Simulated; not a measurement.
# PtSn5, r2SCAN0: a self-consistent calculation at fixed positions

Program: an electronic-structure code (development build), plane waves with its own PAW datasets. The system is an isolated atom, molecule or cluster in a periodic box.

## Input

Lengths are in Å, energies in eV and positions fractional. Keys for the starting density, mixing and convergence are left out.

```yaml
crystal:
  lattice:
    - [12.046429, 0.0, 0.0]
    - [0.0, 12.046429, 0.0]
    - [0.0, 0.0, 12.046429]
  atoms:
    - { symbol: Pt, position: [0.5, 0.5, 0.5] }
    - { symbol: Sn, position: [0.62677548, 0.37322452, 0.37322452] }
    - { symbol: Sn, position: [0.37322452, 0.62677548, 0.62677548] }
    - { symbol: Sn, position: [0.37322452, 0.37322452, 0.62677548] }
    - { symbol: Sn, position: [0.37322452, 0.62677548, 0.37322452] }
    - { symbol: Sn, position: [0.62677548, 0.62677548, 0.37322452] }
kpoints:
  mp_grid: { grid: [1, 1, 1], shift: [0, 0, 0] }
magnetization:
  spin_polarized: false
scf:
  occupations: { method: cold, width: 0.1714 }
hamiltonian:
  pseudopotentials: { kind: paw }
  xc: r2scan0
basis:
  ecutwfc: 500
```

## Result

- Free energy: -42719.1515 eV per cell, -7119.8586 eV per atom (its zero depends on the PAW datasets)
- Valence electrons: 88
- k-points at the start of the run: 1
- Spin: not polarised

Electrons near each atom are the smooth valence density's integral over a sphere (radii in Å: Pt 1.40, Sn 1.40). The spheres may overlap, only waves up to 11 Å⁻¹ are summed, and the values aren't ionic charges.

| Atom | Electrons |
|---|---|
| Pt 1 | 17.16 |
| Sn 2 | 12.04 |
| Sn 3 | 12.12 |
| Sn 4 | 12.04 |
| Sn 5 | 12.12 |
| Sn 6 | 12.12 |

Long-wave Fourier components of the smooth valence density, as its integral over the cell times exp(-iG·r), in electrons:

| h k l | d, Å | Re | Im |
|---|---|---|---|
| 0 0 1 | 12.046 | -64.3 | -9.58 |
| 0 1 0 | 12.046 | -64.3 | 9.76 |
| 1 0 0 | 12.046 | -64.3 | -9.58 |
| 0 1 1 | 8.518 | 55.0 | -0.10 |
| 0 1 -1 | 8.518 | 41.7 | -12.9 |
| 1 0 1 | 8.518 | 67.9 | 12.8 |
| 1 0 -1 | 8.518 | 28.6 | 0.00 |
| 1 1 0 | 8.518 | 55.0 | -0.10 |
| 1 -1 0 | 8.518 | 41.7 | 12.9 |
| 1 1 1 | 6.955 | -59.5 | -8.72 |
| 1 1 -1 | 6.955 | -24.4 | 8.89 |
| 1 -1 1 | 6.955 | -41.8 | -8.45 |
| 1 -1 -1 | 6.955 | -24.4 | -8.89 |
| 0 0 2 | 6.023 | 14.4 | 11.9 |

This state isn't known to be the ground state.
